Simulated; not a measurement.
# GeIrMn, HSE06: a self-consistent calculation at fixed positions

Program: an electronic-structure code (development build), plane waves with its own PAW datasets. The cell is a known structure type with other elements put in, then strained and with its atoms displaced. It was generated, and needn't be a real material.

## Input

Lengths are in Å, energies in eV and positions fractional. Keys for the starting density, mixing and convergence are left out.

```yaml
crystal:
  lattice:
    - [-0.00034, 2.854261, 2.843295]
    - [2.838681, -0.006627, 2.849581]
    - [2.854122, 2.875988, -0.022067]
  atoms:
    - { symbol: Ge, position: [0.968653, 0.029278, 0.002863] }
    - { symbol: Ir, position: [0.20248, 0.194208, 0.25818] }
    - { symbol: Mn, position: [0.517254, 0.492667, 0.525189] }
kpoints:
  mp_grid: { grid: [3, 3, 3], shift: [0, 0, 0] }
magnetization:
  spin_polarized: false
scf:
  occupations: { method: fermi_dirac }
hamiltonian:
  pseudopotentials: { kind: paw }
  xc: hse06
basis:
  ecutwfc: 420
```

## Result

The hybrid ran on the mesh above. Its free energy and density were then corrected to a 6×6×5 mesh, by adding the change that a PBE run showed between the two meshes.

- Free energy: -20127.7109 eV per cell, -6709.2370 eV per atom (its zero depends on the PAW datasets)
- Valence electrons: 46
- k-points at the start of the run: 14
- Spin: not polarised

Electrons near each atom are the smooth valence density's integral over a sphere (radii in Å: Ge 1.40, Ir 1.40, Mn 1.40). The spheres may overlap, only waves up to 11 Å⁻¹ are summed, and the values aren't ionic charges.

| Atom | Electrons |
|---|---|
| Ge 1 | 13.57 |
| Ir 2 | 16.62 |
| Mn 3 | 14.88 |

Long-wave Fourier components of the smooth valence density, as its integral over the cell times exp(-iG·r), in electrons:

| h k l | d, Å | Re | Im |
|---|---|---|---|
| 0 0 1 | 3.322 | -1.19 | -9.35 |
| 0 1 0 | 3.298 | 2.78 | -12.5 |
| 1 0 0 | 3.289 | 2.25 | -7.15 |
| 1 1 1 | 3.288 | -6.72 | 11.3 |
| 1 0 1 | 2.868 | 9.73 | -3.39 |
| 1 1 0 | 2.857 | 11.9 | -6.29 |
| 0 1 1 | 2.846 | 10.1 | -5.83 |
| 0 1 -1 | 2.034 | 20.0 | 2.57 |
| 1 1 2 | 2.026 | 19.2 | -0.03 |
| 1 0 -1 | 2.022 | 20.1 | 3.92 |
| 1 -1 0 | 2.015 | 20.1 | 1.27 |
| 2 1 1 | 2.014 | 17.8 | 3.42 |
| 1 2 1 | 2.011 | 17.9 | 1.92 |
| 1 0 2 | 1.736 | -0.23 | 7.69 |

This state isn't known to be the ground state.
